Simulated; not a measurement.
# Cd4P6Cl2, a composed functional: a self-consistent calculation at fixed positions

Program: an electronic-structure code (development build), plane waves with its own PAW datasets. The cell is a known structure type with other elements put in, at an estimated volume, with no exact symmetry. It was generated, and needn't be a real material.

## Input

Lengths are in Å, energies in eV and positions fractional. Keys for the starting density, mixing and convergence are left out.

```yaml
crystal:
  lattice:
    - [4.13649776, 4.65096635, -0.00563621]
    - [4.11926529, -4.63567996, 0.04380245]
    - [1.43087752, 0.04354764, -7.64077156]
  atoms:
    - { symbol: Cd, position: [0.147127, 0.839211, 0.014106] }
    - { symbol: Cd, position: [0.857055, 0.211153, 0.485939] }
    - { symbol: Cd, position: [0.645659, 0.37468, 0.897897] }
    - { symbol: Cd, position: [0.357354, 0.617144, 0.408433] }
    - { symbol: P, position: [0.172017, 0.103575, 0.694146] }
    - { symbol: P, position: [0.065628, 0.176883, 0.196518] }
    - { symbol: P, position: [0.018433, 0.464595, 0.950685] }
    - { symbol: P, position: [0.44659, 0.001215, 0.437515] }
    - { symbol: P, position: [0.40752, 0.303575, 0.210839] }
    - { symbol: P, position: [0.308719, 0.366727, 0.739492] }
    - { symbol: Cl, position: [0.60588, 0.884956, 0.998318] }
    - { symbol: Cl, position: [0.917102, 0.589283, 0.506242] }
kpoints:
  mp_grid: { grid: [3, 3, 3], shift: [0.5, 0.5, 0.5] }
magnetization:
  spin_polarized: false
scf:
  occupations: { method: fermi_dirac }
  lower_state_search: "off"
hamiltonian:
  pseudopotentials: { kind: paw }
  xc: { exchange: rpbe, correlation: pbe }
basis:
  ecutwfc: 420
```

## Result

- Free energy: -39772.0493 eV per cell, -3314.3374 eV per atom (its zero depends on the PAW datasets)
- Energy extrapolated to zero smearing: -39772.0414 eV per cell
- Valence electrons: 124
- k-points at the start of the run: 14
- Spin: not polarised

Electrons near each atom are the smooth valence density's integral over a sphere (radii in Å: Cd 1.40, P 1.39, Cl 1.28). The spheres may overlap, only waves up to 11 Å⁻¹ are summed, and the values aren't ionic charges.

| Atom | Electrons |
|---|---|
| Cd 1 | 18.66 |
| Cd 2 | 18.78 |
| Cd 3 | 18.76 |
| Cd 4 | 18.74 |
| P 5 | 4.90 |
| P 6 | 4.52 |
| P 7 | 4.44 |
| P 8 | 4.29 |
| P 9 | 4.51 |
| P 10 | 5.01 |
| Cl 11 | 6.17 |
| Cl 12 | 6.27 |

Long-wave Fourier components of the smooth valence density, as its integral over the cell times exp(-iG·r), in electrons:

| h k l | d, Å | Re | Im |
|---|---|---|---|
| 0 0 1 | 7.647 | 0.13 | -2.15 |
| 1 0 0 | 6.119 | 1.22 | -5.92 |
| 0 1 0 | 6.108 | -11.5 | -8.99 |
| 1 0 1 | 5.148 | -15.6 | -2.80 |
| 0 1 1 | 5.102 | 19.6 | 6.67 |
| 1 -1 0 | 4.643 | -17.6 | -1.69 |
| 0 1 -1 | 4.500 | -3.69 | 14.1 |
| 1 0 -1 | 4.477 | 9.60 | -3.19 |
| 1 1 0 | 4.061 | 43.8 | -6.29 |
| 1 -1 1 | 3.988 | 21.8 | -39.8 |
| 1 -1 -1 | 3.950 | -12.6 | -42.8 |
| 1 1 1 | 3.887 | 2.65 | 1.70 |
| 0 0 2 | 3.824 | 45.1 | 26.9 |
| 1 0 2 | 3.472 | 5.29 | -10.5 |

This state isn't known to be the ground state.
